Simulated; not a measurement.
# Bi2O2Cl2, PBE: a self-consistent calculation at fixed positions

Program: an electronic-structure code (development build), plane waves with its own PAW datasets. The cell is a known structure type with other elements put in, at an estimated volume. It was generated, and needn't be a real material.

## Input

Lengths are in Å, energies in eV and positions fractional. Keys for the starting density, mixing and convergence are left out.

```yaml
crystal:
  lattice:
    - [3.690515, 0.0, 0.0]
    - [0.0, 3.690515, 0.0]
    - [0.0, 0.0, 8.459247]
  atoms:
    - { symbol: Bi, position: [0.25, 0.25, 0.13358] }
    - { symbol: Bi, position: [0.75, 0.75, 0.86642] }
    - { symbol: O, position: [0.25, 0.75, 0.0] }
    - { symbol: O, position: [0.75, 0.25, 0.0] }
    - { symbol: Cl, position: [0.25, 0.25, 0.66586] }
    - { symbol: Cl, position: [0.75, 0.75, 0.33414] }
kpoints:
  mp_grid: { grid: [5, 5, 2], shift: [0.0, 0.0, 0.0] }
magnetization:
  spin_polarized: false
scf:
  occupations: { method: fermi_dirac, width: 0.1126 }
  lower_state_search: "off"
hamiltonian:
  pseudopotentials: { kind: paw }
  xc: pbe
basis:
  ecutwfc: 420
```

## Result

- Free energy: -28087.8583 eV per cell, -4681.3097 eV per atom (its zero depends on the PAW datasets)
- Energy extrapolated to zero smearing: -28087.8583 eV per cell
- Valence electrons: 56
- k-points at the start of the run: 12
- Spin: not polarised

Electrons near each atom are the smooth valence density's integral over a sphere (radii in Å: Bi 1.40, O 0.95, Cl 1.28). The spheres may overlap, only waves up to 11 Å⁻¹ are summed, and the values aren't ionic charges.

| Atom | Electrons |
|---|---|
| Bi 1 | 12.89 |
| Bi 2 | 12.89 |
| O 3 | 5.85 |
| O 4 | 5.85 |
| Cl 5 | 6.17 |
| Cl 6 | 6.17 |

Long-wave Fourier components of the smooth valence density, as its integral over the cell times exp(-iG·r), in electrons:

| h k l | d, Å | Re | Im |
|---|---|---|---|
| 0 0 1 | 8.459 | 23.0 | 0.00 |
| 0 0 2 | 4.230 | 3.17 | 0.00 |
| 0 1 1 | 3.383 | -5.97 | 0.00 |
| 0 1 -1 | 3.383 | 5.97 | 0.00 |
| 1 0 1 | 3.383 | -5.97 | 0.00 |
| 1 0 -1 | 3.383 | 5.97 | 0.00 |
| 0 0 3 | 2.820 | 3.00 | 0.00 |
| 0 1 2 | 2.781 | -19.8 | 0.00 |
| 0 1 -2 | 2.781 | 19.8 | 0.00 |
| 1 0 2 | 2.781 | -19.8 | 0.00 |
| 1 0 -2 | 2.781 | 19.8 | 0.00 |
| 1 1 0 | 2.610 | -10.8 | 0.00 |
| 1 -1 0 | 2.610 | 10.8 | 0.00 |
| 1 1 1 | 2.494 | 1.95 | 0.00 |

This state isn't known to be the ground state.
